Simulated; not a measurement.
# RbCo2In9, a composed functional: a self-consistent calculation at fixed positions

Program: an electronic-structure code (development build), plane waves with its own PAW datasets. The cell is a known structure type with other elements put in, then strained and with its atoms displaced. It was generated, and needn't be a real material.

## Input

Lengths are in Å, energies in eV and positions fractional. Keys for the starting density, mixing and convergence are left out.

```yaml
crystal:
  lattice:
    - [4.560591, 7.842469, 0.000319]
    - [-4.319078, 7.703032, 0.155839]
    - [-0.074941, 0.043445, 4.43452]
  atoms:
    - { symbol: Rb, position: [0.009419, 0.00362, 0.971156] }
    - { symbol: Co, position: [0.331726, 0.341246, 0.991284] }
    - { symbol: Co, position: [0.665786, 0.656247, 0.970912] }
    - { symbol: In, position: [0.235261, 0.184138, 0.532854] }
    - { symbol: In, position: [0.784834, 0.425489, 0.494124] }
    - { symbol: In, position: [0.597759, 0.187833, 0.510725] }
    - { symbol: In, position: [0.800572, 0.787247, 0.532149] }
    - { symbol: In, position: [0.200214, 0.585724, 0.492449] }
    - { symbol: In, position: [0.414245, 0.778376, 0.482552] }
    - { symbol: In, position: [0.990319, 0.510615, 0.042747] }
    - { symbol: In, position: [0.492697, 0.490388, 0.017831] }
    - { symbol: In, position: [0.51283, 0.995292, 0.969134] }
kpoints:
  mp_grid: { grid: [3, 3, 4], shift: [0.5, 0.0, 0.0] }
magnetization:
  spin_polarized: false
scf:
  occupations: { method: fermi_dirac }
  lower_state_search: "off"
hamiltonian:
  pseudopotentials: { kind: paw }
  xc: { exchange: r2scan, correlation: pbe }
basis:
  ecutwfc: 500
```

## Result

- Free energy: -64042.8388 eV per cell, -5336.9032 eV per atom (its zero depends on the PAW datasets)
- Energy extrapolated to zero smearing: -64042.7685 eV per cell
- Valence electrons: 160
- k-points at the start of the run: 19
- Spin: not polarised

Electrons near each atom are the smooth valence density's integral over a sphere (radii in Å: Rb 1.40, Co 1.39, In 1.40). The spheres may overlap, only waves up to 11 Å⁻¹ are summed, and the values aren't ionic charges.

| Atom | Electrons |
|---|---|
| Rb 1 | 7.47 |
| Co 2 | 16.59 |
| Co 3 | 16.59 |
| In 4 | 11.37 |
| In 5 | 11.36 |
| In 6 | 11.39 |
| In 7 | 11.41 |
| In 8 | 11.38 |
| In 9 | 11.37 |
| In 10 | 11.48 |
| In 11 | 11.53 |
| In 12 | 11.53 |

Long-wave Fourier components of the smooth valence density, as its integral over the cell times exp(-iG·r), in electrons:

| h k l | d, Å | Re | Im |
|---|---|---|---|
| 1 0 0 | 7.812 | -29.0 | 1.03 |
| 1 1 0 | 7.769 | -26.8 | 2.03 |
| 0 1 0 | 7.601 | -28.4 | 2.19 |
| 2 1 0 | 4.536 | 17.2 | -1.03 |
| 1 -1 0 | 4.436 | 16.4 | -3.43 |
| 0 0 1 | 4.432 | 5.42 | 5.52 |
| 1 2 0 | 4.412 | 16.8 | 0.63 |
| 2 0 0 | 3.906 | -6.41 | 1.32 |
| 0 1 1 | 3.897 | -13.7 | 4.51 |
| 1 0 -1 | 3.889 | -8.77 | 2.79 |
| 2 2 0 | 3.884 | -6.77 | -3.37 |
| 1 1 1 | 3.884 | -10.0 | -4.25 |
| 1 0 1 | 3.822 | -13.5 | -3.16 |
| 1 1 -1 | 3.816 | -10.5 | 4.66 |

This state isn't known to be the ground state.
